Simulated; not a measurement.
# O16Co4La2Rb2, r2SCAN: a self-consistent calculation at fixed positions

Program: an electronic-structure code (development build), plane waves with its own PAW datasets. The cell is a stack of two films. It was generated, and needn't be a real material.

## Input

Lengths are in Å, energies in eV and positions fractional. Keys for the starting density, mixing and convergence are left out.

```yaml
crystal:
  lattice:
    - [7.08833, -0.004253, 0.004739]
    - [-0.00242, 4.041187, -0.001131]
    - [0.006772, -0.002839, 10.122832]
  atoms:
    - { symbol: O, position: [0.191577, 0.5117, 0.1565] }
    - { symbol: O, position: [0.194262, 0.026812, 0.359727] }
    - { symbol: O, position: [0.198752, 0.025521, 0.156405] }
    - { symbol: O, position: [0.190904, 0.514321, 0.366188] }
    - { symbol: O, position: [0.847648, 0.773972, 0.045801] }
    - { symbol: O, position: [0.854218, 0.270806, 0.267871] }
    - { symbol: O, position: [0.526031, 0.26716, 0.050767] }
    - { symbol: O, position: [0.527821, 0.75577, 0.258371] }
    - { symbol: Co, position: [0.265545, 0.774334, 0.055674] }
    - { symbol: Co, position: [0.269462, 0.264475, 0.266242] }
    - { symbol: Co, position: [0.121602, 0.262005, 0.04895] }
    - { symbol: Co, position: [0.106645, 0.764074, 0.261122] }
    - { symbol: O, position: [0.518234, 0.772277, 0.049243] }
    - { symbol: O, position: [0.512717, 0.242414, 0.259567] }
    - { symbol: O, position: [0.872922, 0.27153, 0.049271] }
    - { symbol: O, position: [0.876993, 0.765696, 0.257817] }
    - { symbol: La, position: [0.665926, 0.069017, 0.57481] }
    - { symbol: La, position: [0.445171, 0.565012, 0.846253] }
    - { symbol: Rb, position: [0.176341, 0.077948, 0.577035] }
    - { symbol: Rb, position: [0.938506, 0.583788, 0.850835] }
    - { symbol: O, position: [0.866565, 0.57331, 0.548375] }
    - { symbol: O, position: [0.633805, 0.085971, 0.802254] }
    - { symbol: O, position: [0.484658, 0.559496, 0.613464] }
    - { symbol: O, position: [0.252515, 0.078727, 0.875314] }
kpoints:
  mp_grid: { grid: [3, 5, 2], shift: [0.0, 0.5, 0.5] }
magnetization:
  spin_polarized: false
scf:
  occupations: { method: fermi_dirac }
  lower_state_search: "off"
hamiltonian:
  pseudopotentials: { kind: paw }
  xc: r2scan
basis:
  ecutwfc: 500
```

## Result

- Free energy: -48660.5904 eV per cell, -2027.5246 eV per atom (its zero depends on the PAW datasets)
- Energy extrapolated to zero smearing: -48660.3150 eV per cell
- Valence electrons: 204
- k-points at the start of the run: 15
- Spin: not polarised

Electrons near each atom are the smooth valence density's integral over a sphere (radii in Å: O 0.95, Co 1.39, La 1.40, Rb 1.40). The spheres may overlap, only waves up to 11 Å⁻¹ are summed, and the values aren't ionic charges.

| Atom | Electrons |
|---|---|
| O 1 | 6.73 |
| O 2 | 6.38 |
| O 3 | 6.82 |
| O 4 | 6.14 |
| O 5 | 5.33 |
| O 6 | 5.24 |
| O 7 | 5.32 |
| O 8 | 5.24 |
| Co 9 | 20.14 |
| Co 10 | 23.11 |
| Co 11 | 19.93 |
| Co 12 | 22.17 |
| O 13 | 5.48 |
| O 14 | 5.39 |
| O 15 | 5.43 |
| O 16 | 5.47 |
| La 17 | 8.23 |
| La 18 | 8.42 |
| Rb 19 | 7.60 |
| Rb 20 | 7.69 |
| O 21 | 5.52 |
| O 22 | 5.65 |
| O 23 | 5.65 |
| O 24 | 5.64 |

Long-wave Fourier components of the smooth valence density, as its integral over the cell times exp(-iG·r), in electrons:

| h k l | d, Å | Re | Im |
|---|---|---|---|
| 0 0 1 | 10.123 | 38.1 | -53.7 |
| 1 0 0 | 7.088 | 12.1 | -50.1 |
| 1 0 1 | 5.810 | -33.9 | -40.9 |
| 1 0 -1 | 5.803 | 42.0 | 2.45 |
| 0 0 2 | 5.061 | -10.5 | -19.7 |
| 1 0 2 | 4.122 | 0.24 | 7.57 |
| 1 0 -2 | 4.117 | 3.57 | 7.93 |
| 0 1 0 | 4.041 | 0.76 | -1.76 |
| 0 1 -1 | 3.754 | -0.40 | 2.67 |
| 0 1 1 | 3.752 | 0.30 | 0.12 |
| 2 0 0 | 3.544 | -20.9 | -20.1 |
| 1 -1 0 | 3.513 | 2.29 | -7.50 |
| 1 1 0 | 3.509 | -6.34 | -2.23 |
| 0 0 3 | 3.374 | 16.7 | 20.9 |

This state isn't known to be the ground state.
